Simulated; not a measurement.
# Sm3Te3Mg3, r2SCAN: a self-consistent calculation at fixed positions

Program: an electronic-structure code (development build), plane waves with its own PAW datasets. The cell is a known structure type with other elements put in, then strained and with its atoms displaced. It was generated, and needn't be a real material.

## Input

Lengths are in Å, energies in eV and positions fractional. Keys for the starting density, mixing and convergence are left out.

```yaml
crystal:
  lattice:
    - [3.92815, 6.860571, -0.0033]
    - [-3.99265, 6.89781, 0.007505]
    - [-0.006675, 0.0015, 4.857825]
  atoms:
    - { symbol: Sm, position: [0.550382, 0.438785, 0.975665] }
    - { symbol: Sm, position: [0.408227, 0.028372, 0.013184] }
    - { symbol: Sm, position: [0.014576, 0.55335, 0.033901] }
    - { symbol: Te, position: [0.034814, 0.980864, 0.989207] }
    - { symbol: Mg, position: [0.250061, 0.768581, 0.492862] }
    - { symbol: Mg, position: [0.76424, 0.004731, 0.52308] }
    - { symbol: Mg, position: [0.986964, 0.257713, 0.50513] }
    - { symbol: Te, position: [0.282307, 0.34462, 0.500746] }
    - { symbol: Te, position: [0.691499, 0.654511, 0.521154] }
kpoints:
  mp_grid: { grid: [3, 3, 4], shift: [0.0, 0.5, 0.5] }
magnetization:
  spin_polarized: false
scf:
  occupations: { method: fermi_dirac }
  lower_state_search: standard
hamiltonian:
  pseudopotentials: { kind: paw }
  xc: r2scan
basis:
  ecutwfc: 500
```

## Result

- Free energy: -51528.7426 eV per cell, -5725.4158 eV per atom (its zero depends on the PAW datasets)
- Energy extrapolated to zero smearing: -51528.5369 eV per cell
- Valence electrons: 126
- k-points at the start of the run: 18
- Spin: not polarised

Electrons near each atom are the smooth valence density's integral over a sphere (radii in Å: Sm 1.40, Te 1.40, Mg 1.40). The spheres may overlap, only waves up to 11 Å⁻¹ are summed, and the values aren't ionic charges.

| Atom | Electrons |
|---|---|
| Sm 1 | 13.67 |
| Sm 2 | 13.70 |
| Sm 3 | 13.74 |
| Te 4 | 14.12 |
| Mg 5 | 8.84 |
| Mg 6 | 8.79 |
| Mg 7 | 8.91 |
| Te 8 | 14.24 |
| Te 9 | 14.17 |

Long-wave Fourier components of the smooth valence density, as its integral over the cell times exp(-iG·r), in electrons:

| h k l | d, Å | Re | Im |
|---|---|---|---|
| 0 1 0 | 6.892 | -4.40 | -1.82 |
| 1 1 0 | 6.879 | -4.96 | -2.75 |
| 1 0 0 | 6.837 | 4.90 | -7.55 |
| 0 0 1 | 4.858 | -1.92 | 1.99 |
| 1 2 0 | 3.985 | 17.1 | 3.29 |
| 0 1 1 | 3.976 | 7.24 | 0.05 |
| 1 1 1 | 3.969 | 8.86 | 6.28 |
| 1 1 -1 | 3.967 | 7.10 | -2.23 |
| 0 1 -1 | 3.966 | 6.13 | -1.42 |
| 1 0 -1 | 3.964 | 4.38 | -3.41 |
| 1 -1 0 | 3.960 | 14.1 | -4.36 |
| 1 0 1 | 3.956 | -3.55 | -8.58 |
| 2 1 0 | 3.953 | 10.2 | 2.95 |
| 0 2 0 | 3.446 | 19.1 | 1.73 |

This state isn't known to be the ground state.
